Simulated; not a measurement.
# Hf2Ir3Os, PBEsol: a self-consistent calculation at fixed positions

Program: an electronic-structure code (development build), plane waves with its own PAW datasets. The cell is a crystal's, with a point defect. It was generated, and needn't be a real material.

## Input

Lengths are in Å, energies in eV and positions fractional. Keys for the starting density, mixing and convergence are left out.

```yaml
crystal:
  lattice:
    - [-0.010366, 3.607657, 3.63652]
    - [3.580025, -0.022853, 3.649007]
    - [3.559029, 3.599149, -0.001857]
  atoms:
    - { symbol: Hf, position: [0.956877, 0.045845, 0.002987] }
    - { symbol: Hf, position: [0.192875, 0.246828, 0.296837] }
    - { symbol: Ir, position: [0.576471, 0.692673, 0.615407] }
    - { symbol: Ir, position: [0.112075, 0.647671, 0.593323] }
    - { symbol: Ir, position: [0.583332, 0.678806, 0.071504] }
    - { symbol: Os, position: [0.616129, 0.120444, 0.698171] }
kpoints:
  mp_grid: { grid: [4, 4, 4], shift: [0.0, 0.0, 0.0] }
magnetization:
  spin_polarized: false
scf:
  occupations: { method: fermi_dirac }
  lower_state_search: "off"
hamiltonian:
  pseudopotentials: { kind: paw }
  xc: pbesol
basis:
  ecutwfc: 420
```

## Result

- Free energy: -77844.9515 eV per cell, -12974.1586 eV per atom (its zero depends on the PAW datasets)
- Energy extrapolated to zero smearing: -77844.8763 eV per cell
- Valence electrons: 119
- k-points at the start of the run: 36
- Spin: not polarised

Electrons near each atom are the smooth valence density's integral over a sphere (radii in Å: Hf 1.40, Ir 1.40, Os 1.40). The spheres may overlap, only waves up to 11 Å⁻¹ are summed, and the values aren't ionic charges.

| Atom | Electrons |
|---|---|
| Hf 1 | 24.17 |
| Hf 2 | 24.16 |
| Ir 3 | 16.61 |
| Ir 4 | 16.48 |
| Ir 5 | 16.91 |
| Os 6 | 15.69 |

Long-wave Fourier components of the smooth valence density, as its integral over the cell times exp(-iG·r), in electrons:

| h k l | d, Å | Re | Im |
|---|---|---|---|
| 0 1 0 | 4.191 | 11.3 | -1.11 |
| 1 0 0 | 4.172 | 5.86 | -1.98 |
| 0 0 1 | 4.158 | 2.19 | 0.92 |
| 1 1 1 | 4.156 | 3.63 | 2.53 |
| 1 1 0 | 3.644 | -1.11 | -8.39 |
| 1 0 1 | 3.615 | -10.4 | 3.70 |
| 0 1 1 | 3.575 | 0.82 | -1.74 |
| 0 1 -1 | 2.571 | 31.7 | -4.37 |
| 2 1 1 | 2.561 | 27.0 | 8.13 |
| 1 2 1 | 2.555 | 32.0 | 2.53 |
| 1 -1 0 | 2.553 | 24.9 | 21.5 |
| 1 0 -1 | 2.548 | 25.0 | 21.1 |
| 1 1 2 | 2.531 | 27.9 | -11.5 |
| 1 2 0 | 2.198 | 18.5 | 13.4 |

This state isn't known to be the ground state.
